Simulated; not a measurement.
# Tl4Sr2, PBE: a self-consistent calculation at fixed positions

Program: an electronic-structure code (development build), plane waves with its own PAW datasets. The cell is strained, with displaced atoms. It was generated, and needn't be a real material.

## Input

Lengths are in Å, energies in eV and positions fractional. Keys for the starting density, mixing and convergence are left out.

```yaml
crystal:
  lattice:
    - [2.549058, 4.429876, 0.042274]
    - [-2.528826, 4.418195, 0.008589]
    - [0.054552, 0.047556, 8.282097]
  atoms:
    - { symbol: Tl, position: [0.355148, 0.331191, 0.44523] }
    - { symbol: Tl, position: [0.603392, 0.668664, 0.9585] }
    - { symbol: Tl, position: [0.332848, 0.339437, 0.060579] }
    - { symbol: Tl, position: [0.643395, 0.637112, 0.560341] }
    - { symbol: Sr, position: [0.030908, 0.944219, 0.249602] }
    - { symbol: Sr, position: [0.989418, 0.013631, 0.747494] }
kpoints:
  mp_grid: { grid: [4, 4, 2], shift: [0.0, 0.5, 0.5] }
magnetization:
  spin_polarized: false
scf:
  occupations: { method: gaussian, width: 0.0813 }
  lower_state_search: "off"
hamiltonian:
  pseudopotentials: { kind: paw }
  xc: pbe
basis:
  ecutwfc: 420
```

## Result

- Free energy: -52866.3157 eV per cell, -8811.0526 eV per atom (its zero depends on the PAW datasets)
- Energy extrapolated to zero smearing: -52866.3154 eV per cell
- Valence electrons: 72
- k-points at the start of the run: 16
- Spin: not polarised

Electrons near each atom are the smooth valence density's integral over a sphere (radii in Å: Tl 1.40, Sr 1.40). The spheres may overlap, only waves up to 11 Å⁻¹ are summed, and the values aren't ionic charges.

| Atom | Electrons |
|---|---|
| Tl 1 | 11.38 |
| Tl 2 | 11.38 |
| Tl 3 | 11.40 |
| Tl 4 | 11.38 |
| Sr 5 | 8.06 |
| Sr 6 | 8.04 |

Long-wave Fourier components of the smooth valence density, as its integral over the cell times exp(-iG·r), in electrons:

| h k l | d, Å | Re | Im |
|---|---|---|---|
| 0 0 1 | 8.281 | 0.16 | -0.96 |
| 1 1 0 | 4.424 | 1.72 | -0.72 |
| 1 0 0 | 4.412 | -11.0 | -3.39 |
| 0 1 0 | 4.395 | -7.86 | 0.86 |
| 0 0 2 | 4.141 | 15.7 | -2.47 |
| 1 0 1 | 3.922 | -11.5 | -2.13 |
| 1 1 1 | 3.921 | 11.9 | 1.01 |
| 0 1 -1 | 3.892 | 7.97 | 1.24 |
| 1 1 -1 | 3.884 | -12.4 | -2.61 |
| 0 1 1 | 3.873 | -6.43 | 1.84 |
| 1 0 -1 | 3.867 | 9.87 | -1.51 |
| 1 0 2 | 3.046 | -22.1 | -0.73 |
| 1 1 2 | 3.040 | -16.7 | -1.39 |
| 0 1 -2 | 3.022 | -20.9 | -2.71 |

This state isn't known to be the ground state.
